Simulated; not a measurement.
# Se4Sb2Tl2, r2SCAN: a self-consistent calculation at fixed positions

Program: an electronic-structure code (development build), plane waves with its own PAW datasets. The cell is a crystal's, with a point defect. It was generated, and needn't be a real material.

## Input

Lengths are in Å, energies in eV and positions fractional. Keys for the starting density, mixing and convergence are left out.

```yaml
crystal:
  lattice:
    - [4.141417, 0.003677, 0.089586]
    - [0.003959, 4.515576, 0.022423]
    - [0.257186, 0.059794, 12.079644]
  atoms:
    - { symbol: Se, position: [0.989517, 0.491448, 0.271625] }
    - { symbol: Se, position: [0.491716, 0.498868, 0.772129] }
    - { symbol: Se, position: [5.6e-05, 0.487374, 0.724442] }
    - { symbol: Sb, position: [0.501055, 0.496591, 0.231882] }
    - { symbol: Sb, position: [0.999168, 0.995579, 0.996304] }
    - { symbol: Se, position: [0.492116, 0.004772, 0.504758] }
    - { symbol: Tl, position: [0.512341, 0.503565, 0.002194] }
    - { symbol: Tl, position: [0.994478, 0.491679, 0.501735] }
kpoints:
  mp_grid: { grid: [4, 4, 2], shift: [0.5, 0.0, 0.0] }
magnetization:
  spin_polarized: false
scf:
  occupations: { method: fermi_dirac, width: 0.0566 }
  lower_state_search: "off"
hamiltonian:
  pseudopotentials: { kind: paw }
  xc: r2scan
basis:
  ecutwfc: 500
```

## Result

- Free energy: -57819.8435 eV per cell, -7227.4804 eV per atom (its zero depends on the PAW datasets)
- Energy extrapolated to zero smearing: -57819.8190 eV per cell
- Valence electrons: 120
- k-points at the start of the run: 16
- Spin: not polarised

Electrons near each atom are the smooth valence density's integral over a sphere (radii in Å: Se 1.40, Sb 1.40, Tl 1.40). The spheres may overlap, only waves up to 11 Å⁻¹ are summed, and the values aren't ionic charges.

| Atom | Electrons |
|---|---|
| Se 1 | 15.85 |
| Se 2 | 15.44 |
| Se 3 | 15.48 |
| Sb 4 | 13.78 |
| Sb 5 | 12.98 |
| Se 6 | 14.83 |
| Tl 7 | 11.37 |
| Tl 8 | 11.24 |

Long-wave Fourier components of the smooth valence density, as the integral over the cell of the density times exp(-iG·r), in electrons:

| h k l | d, Å | Re | Im |
|---|---|---|---|
| 0 0 1 | 12.071 | -1.99 | 1.81 |
| 0 0 2 | 6.035 | -4.62 | -0.45 |
| 0 1 0 | 4.515 | -44.9 | -2.45 |
| 0 1 1 | 4.243 | -1.02 | 0.68 |
| 0 1 -1 | 4.216 | -1.40 | 2.53 |
| 1 0 0 | 4.139 | -0.04 | 0.68 |
| 0 0 3 | 4.024 | 0.27 | 0.86 |
| 1 0 1 | 3.967 | 0.76 | -0.90 |
| 1 0 -1 | 3.864 | -2.29 | 2.64 |
| 0 1 2 | 3.633 | 50.2 | 1.21 |
| 0 1 -2 | 3.599 | 50.3 | 1.78 |
| 1 0 2 | 3.484 | -3.70 | -0.21 |
| 1 0 -2 | 3.347 | -3.62 | 0.48 |
| 1 1 0 | 3.053 | -4.06 | -2.63 |

This state isn't known to be the ground state.
